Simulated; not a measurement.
# Nb3O5IFK, a composed functional: a self-consistent calculation at fixed positions

Program: an electronic-structure code (development build), plane waves with its own PAW datasets. The cell is a crystal's, with a point defect. It was generated, and needn't be a real material.

## Input

Lengths are in Å, energies in eV and positions fractional. Keys for the starting density, mixing and convergence are left out.

```yaml
crystal:
  lattice:
    - [4.415048, -0.028796, 0.019321]
    - [-0.028796, 4.404206, -0.002988]
    - [0.038953, -0.006025, 8.782293]
  atoms:
    - { symbol: Nb, position: [0.497701, 0.986621, 0.003474] }
    - { symbol: Nb, position: [0.01449, 0.49557, 0.994426] }
    - { symbol: O, position: [0.016133, 0.996392, 0.00862] }
    - { symbol: Nb, position: [0.48512, 0.492506, 0.235385] }
    - { symbol: I, position: [0.49955, 0.51083, 0.759556] }
    - { symbol: F, position: [0.514878, 0.498136, 0.489372] }
    - { symbol: O, position: [0.016768, 0.498854, 0.25406] }
    - { symbol: O, position: [0.515892, 0.987611, 0.254041] }
    - { symbol: O, position: [0.999344, 0.513311, 0.743024] }
    - { symbol: O, position: [0.47343, 0.000782, 0.749933] }
    - { symbol: K, position: [0.959545, 0.988642, 0.502321] }
kpoints:
  mp_grid: { grid: [4, 4, 2], shift: [0.0, 0.5, 0.5] }
magnetization:
  spin_polarized: false
scf:
  occupations: { method: gaussian, width: 0.2026 }
  lower_state_search: "off"
hamiltonian:
  pseudopotentials: { kind: paw }
  xc: { exchange: { pbe: 0.74, slater: 0.26 }, correlation: pbesol }
basis:
  ecutwfc: 420
```

## Result

- Free energy: -26173.8078 eV per cell, -2379.4371 eV per atom (its zero depends on the PAW datasets)
- Energy extrapolated to zero smearing: -26173.7774 eV per cell
- Valence electrons: 102
- k-points at the start of the run: 16
- Spin: not polarised

Electrons near each atom are the smooth valence density's integral over a sphere (radii in Å: Nb 1.40, O 0.95, I 1.40, F 0.96, K 1.40). The spheres may overlap, only waves up to 11 Å⁻¹ are summed, and the values aren't ionic charges.

| Atom | Electrons |
|---|---|
| Nb 1 | 11.32 |
| Nb 2 | 11.29 |
| O 3 | 5.66 |
| Nb 4 | 11.19 |
| I 5 | 15.11 |
| F 6 | 6.68 |
| O 7 | 5.59 |
| O 8 | 5.60 |
| O 9 | 5.59 |
| O 10 | 5.59 |
| K 11 | 7.80 |

Long-wave Fourier components of the smooth valence density, as its integral over the cell times exp(-iG·r), in electrons:

| h k l | d, Å | Re | Im |
|---|---|---|---|
| 0 0 1 | 8.782 | 15.9 | 3.39 |
| 1 0 0 | 4.415 | -16.7 | -1.08 |
| 0 1 0 | 4.404 | -16.6 | 2.27 |
| 0 0 2 | 4.391 | -6.17 | 0.11 |
| 1 0 1 | 3.958 | 3.11 | -6.48 |
| 0 1 -1 | 3.939 | 4.62 | 3.98 |
| 0 1 1 | 3.935 | 2.17 | -3.54 |
| 1 0 -1 | 3.930 | 3.02 | -0.84 |
| 1 -1 0 | 3.138 | 0.62 | 2.34 |
| 1 0 2 | 3.127 | 20.5 | 1.20 |
| 0 1 -2 | 3.111 | 20.8 | 1.44 |
| 0 1 2 | 3.107 | 20.6 | -1.93 |
| 1 0 -2 | 3.100 | 20.6 | 2.93 |
| 1 1 0 | 3.098 | 0.32 | 1.10 |

This state isn't known to be the ground state.
